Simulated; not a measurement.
# Rb2NaCrF6, PBE: a self-consistent calculation at fixed positions

Program: an electronic-structure code (development build), plane waves with its own PAW datasets. The cell is strained, with displaced atoms. It was generated, and needn't be a real material.

## Input

Lengths are in Å, energies in eV and positions fractional. Keys for the starting density, mixing and convergence are left out.

```yaml
crystal:
  lattice:
    - [-0.007042, 4.097153, 4.149801]
    - [4.125388, -0.039817, 4.182575]
    - [4.063576, 4.068114, 0.021996]
  atoms:
    - { symbol: Rb, position: [0.231307, 0.257024, 0.258967] }
    - { symbol: Rb, position: [0.735562, 0.756596, 0.767082] }
    - { symbol: Na, position: [0.495509, 0.529121, 0.482627] }
    - { symbol: Cr, position: [0.977817, 0.004807, 0.029476] }
    - { symbol: F, position: [0.789478, 0.196566, 0.216687] }
    - { symbol: F, position: [0.226948, 0.771522, 0.237363] }
    - { symbol: F, position: [0.239996, 0.768072, 0.750427] }
    - { symbol: F, position: [0.78069, 0.216518, 0.768909] }
    - { symbol: F, position: [0.207937, 0.276211, 0.75303] }
    - { symbol: F, position: [0.774959, 0.771556, 0.210353] }
kpoints:
  mp_grid: { grid: [4, 4, 4], shift: [0.0, 0.5, 0.0] }
magnetization:
  spin_polarized: false
scf:
  occupations: { method: fermi_dirac }
  lower_state_search: "off"
hamiltonian:
  pseudopotentials: { kind: paw }
  xc: pbe
basis:
  ecutwfc: 420
```

## Result

- Free energy: -16256.5446 eV per cell, -1625.6545 eV per atom (its zero depends on the PAW datasets)
- Energy extrapolated to zero smearing: -16256.3489 eV per cell
- Valence electrons: 83
- k-points at the start of the run: 32
- Spin: not polarised

Electrons near each atom are the smooth valence density's integral over a sphere (radii in Å: Rb 1.40, Na 1.40, Cr 1.40, F 0.96). The spheres may overlap, only waves up to 11 Å⁻¹ are summed, and the values aren't ionic charges.

| Atom | Electrons |
|---|---|
| Rb 1 | 7.49 |
| Rb 2 | 7.50 |
| Na 3 | 8.63 |
| Cr 4 | 15.67 |
| F 5 | 6.94 |
| F 6 | 6.75 |
| F 7 | 6.72 |
| F 8 | 6.74 |
| F 9 | 6.71 |
| F 10 | 6.77 |

Long-wave Fourier components of the smooth valence density, as the integral over the cell of the density times exp(-iG·r), in electrons:

| h k l | d, Å | Re | Im |
|---|---|---|---|
| 0 1 0 | 4.807 | 8.76 | 1.58 |
| 1 0 0 | 4.757 | 10.7 | 1.08 |
| 1 1 1 | 4.745 | 7.49 | -0.12 |
| 0 0 1 | 4.712 | 8.23 | -2.41 |
| 1 1 0 | 4.155 | 19.3 | 0.92 |
| 1 0 1 | 4.102 | 19.4 | 3.02 |
| 0 1 1 | 4.097 | 20.0 | -4.17 |
| 1 2 1 | 2.937 | 14.0 | -3.53 |
| 1 -1 0 | 2.924 | 13.7 | 8.96 |
| 0 1 -1 | 2.923 | 13.3 | 2.14 |
| 2 1 1 | 2.916 | 13.6 | 1.02 |
| 1 0 -1 | 2.898 | 13.4 | 6.48 |
| 1 1 2 | 2.875 | 13.1 | -3.34 |
| 1 2 0 | 2.514 | 5.16 | 3.62 |

This state isn't known to be the ground state. Spin polarisation was switched off, and a magnetic state may lie much lower.
